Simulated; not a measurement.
# Ag5Ba2CeS6, PBE: a self-consistent calculation at fixed positions

Program: an electronic-structure code (development build), plane waves with its own PAW datasets. The cell is a known structure type with other elements put in, then strained and with its atoms displaced. It was generated, and needn't be a real material.

## Input

Lengths are in Å, energies in eV and positions fractional. Keys for the starting density, mixing and convergence are left out.

```yaml
crystal:
  lattice:
    - [-0.05439, 4.304483, 0.102243]
    - [7.062614, -2.241686, -0.06133]
    - [0.967572, -0.282231, -11.525356]
  atoms:
    - { symbol: Ag, position: [0.034806, 0.041699, 0.73719] }
    - { symbol: Ag, position: [0.991051, 0.95991, 0.256111] }
    - { symbol: Ag, position: [0.012963, 0.986367, 0.995697] }
    - { symbol: Ba, position: [0.25556, 0.50094, 0.296198] }
    - { symbol: Ba, position: [0.742905, 0.470831, 0.700786] }
    - { symbol: Ce, position: [0.484579, 0.981544, 0.486721] }
    - { symbol: S, position: [0.178548, 0.30937, 0.895204] }
    - { symbol: S, position: [0.827742, 0.677227, 0.107523] }
    - { symbol: S, position: [0.201458, 0.281149, 0.550616] }
    - { symbol: S, position: [0.875584, 0.739612, 0.458344] }
    - { symbol: Ag, position: [0.344796, 0.693634, 0.9766] }
    - { symbol: Ag, position: [0.65101, 0.281511, 0.040902] }
    - { symbol: S, position: [0.403137, 0.834347, 0.750816] }
    - { symbol: S, position: [0.59874, 0.1634, 0.244132] }
kpoints:
  mp_grid: { grid: [5, 3, 2], shift: [0.0, 0.5, 0.5] }
magnetization:
  spin_polarized: false
scf:
  occupations: { method: fermi_dirac }
  lower_state_search: "off"
hamiltonian:
  pseudopotentials: { kind: paw }
  xc: pbe
basis:
  ecutwfc: 420
```

## Result

- Free energy: -61853.6231 eV per cell, -4418.1159 eV per atom (its zero depends on the PAW datasets)
- Energy extrapolated to zero smearing: -61853.4502 eV per cell
- Valence electrons: 163
- k-points at the start of the run: 15
- Spin: not polarised

Electrons near each atom are the smooth valence density's integral over a sphere (radii in Å: Ag 1.40, Ba 1.40, Ce 1.40, S 1.32). The spheres may overlap, only waves up to 11 Å⁻¹ are summed, and the values aren't ionic charges.

| Atom | Electrons |
|---|---|
| Ag 1 | 18.03 |
| Ag 2 | 18.03 |
| Ag 3 | 18.07 |
| Ba 4 | 7.34 |
| Ba 5 | 7.36 |
| Ce 6 | 9.26 |
| S 7 | 5.29 |
| S 8 | 5.33 |
| S 9 | 5.32 |
| S 10 | 5.37 |
| Ag 11 | 17.95 |
| Ag 12 | 17.99 |
| S 13 | 5.26 |
| S 14 | 5.36 |

Long-wave Fourier components of the smooth valence density, as its integral over the cell times exp(-iG·r), in electrons:

| h k l | d, Å | Re | Im |
|---|---|---|---|
| 0 0 1 | 11.514 | 34.1 | -2.20 |
| 0 1 0 | 7.009 | 35.6 | 0.25 |
| 0 1 1 | 6.224 | 2.65 | -0.07 |
| 0 1 -1 | 5.775 | -3.76 | 0.45 |
| 0 0 2 | 5.757 | 11.9 | -3.48 |
| 0 1 2 | 4.645 | -22.4 | 5.48 |
| 0 1 -2 | 4.276 | -0.93 | 2.37 |
| 1 -1 0 | 4.136 | 22.1 | -4.70 |
| 1 0 0 | 4.087 | 21.4 | -5.62 |
| 1 -1 -1 | 3.982 | 5.56 | -2.47 |
| 1 0 -1 | 3.876 | -7.79 | -1.05 |
| 0 0 3 | 3.838 | 36.6 | -3.40 |
| 1 0 1 | 3.827 | 11.2 | 0.94 |
| 1 -1 1 | 3.808 | -7.26 | 2.08 |

This state isn't known to be the ground state.
